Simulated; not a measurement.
# F5LiCsBr, a composed functional: a self-consistent calculation at fixed positions

Program: an electronic-structure code (development build), plane waves with its own PAW datasets. The cell is a crystal's, with a point defect. It was generated, and needn't be a real material.

## Input

Lengths are in Å, energies in eV and positions fractional. Keys for the starting density, mixing and convergence are left out.

```yaml
crystal:
  lattice:
    - [5.220483, 0.013309, -0.028388]
    - [-0.577838, 5.185657, -0.093439]
    - [-0.620725, -0.759644, 5.320401]
  atoms:
    - { symbol: F, position: [0.074642, 0.812219, 0.702113] }
    - { symbol: F, position: [0.708586, 0.076876, 0.804227] }
    - { symbol: F, position: [0.816726, 0.70977, 0.077329] }
    - { symbol: Li, position: [0.922094, 0.191679, 0.293881] }
    - { symbol: F, position: [0.300958, 0.918133, 0.19881] }
    - { symbol: F, position: [0.191609, 0.299762, 0.921899] }
    - { symbol: Cs, position: [0.496312, 0.50424, 0.493688] }
    - { symbol: Br, position: [0.003729, 0.996209, 9.1e-05] }
kpoints:
  mp_grid: { grid: [2, 2, 2], shift: [0, 0, 0] }
magnetization:
  spin_polarized: false
scf:
  occupations: { method: cold, width: 0.1251 }
hamiltonian:
  pseudopotentials: { kind: paw }
  xc:
    exchange: pbe
    correlation: pbe
    exx: { coeff: 0.241, omega: 0.192 }
basis:
  ecutwfc: 420
```

## Result

The hybrid ran on the mesh above. Its free energy and density were then corrected to a 4×4×4 mesh, by adding the change that a PBE run showed between the two meshes.

- Free energy: -12699.2103 eV per cell, -1587.4013 eV per atom (its zero depends on the PAW datasets)
- Valence electrons: 54
- k-points at the start of the run: 8
- Spin: not polarised

Electrons near each atom are the smooth valence density's integral over a sphere (radii in Å: F 0.96, Li 1.40, Cs 1.40, Br 1.40). The spheres may overlap, only waves up to 11 Å⁻¹ are summed, and the values aren't ionic charges.

| Atom | Electrons |
|---|---|
| F 1 | 6.81 |
| F 2 | 6.72 |
| F 3 | 6.75 |
| Li 4 | 3.26 |
| F 5 | 6.72 |
| F 6 | 6.72 |
| Cs 7 | 6.68 |
| Br 8 | 7.43 |

Long-wave Fourier components of the smooth valence density, as its integral over the cell times exp(-iG·r), in electrons:

| h k l | d, Å | Re | Im |
|---|---|---|---|
| 0 0 1 | 5.302 | 12.2 | 3.91 |
| 1 0 0 | 5.140 | 8.02 | -2.33 |
| 0 1 0 | 5.122 | 10.1 | 4.63 |
| 0 1 -1 | 4.018 | 4.32 | -2.82 |
| 1 0 -1 | 3.975 | 11.5 | -3.26 |
| 1 -1 0 | 3.885 | 8.33 | -3.73 |
| 1 0 1 | 3.459 | 5.82 | 4.35 |
| 0 1 1 | 3.421 | 10.0 | 0.14 |
| 1 1 0 | 3.416 | 3.76 | 3.21 |
| 1 1 -1 | 3.173 | 3.34 | -2.85 |
| 1 -1 1 | 3.159 | 1.34 | 1.18 |
| 1 -1 -1 | 3.109 | 8.15 | 1.51 |
| 0 0 2 | 2.651 | -3.98 | -1.88 |
| 1 1 1 | 2.643 | -23.1 | 2.11 |

This state isn't known to be the ground state.
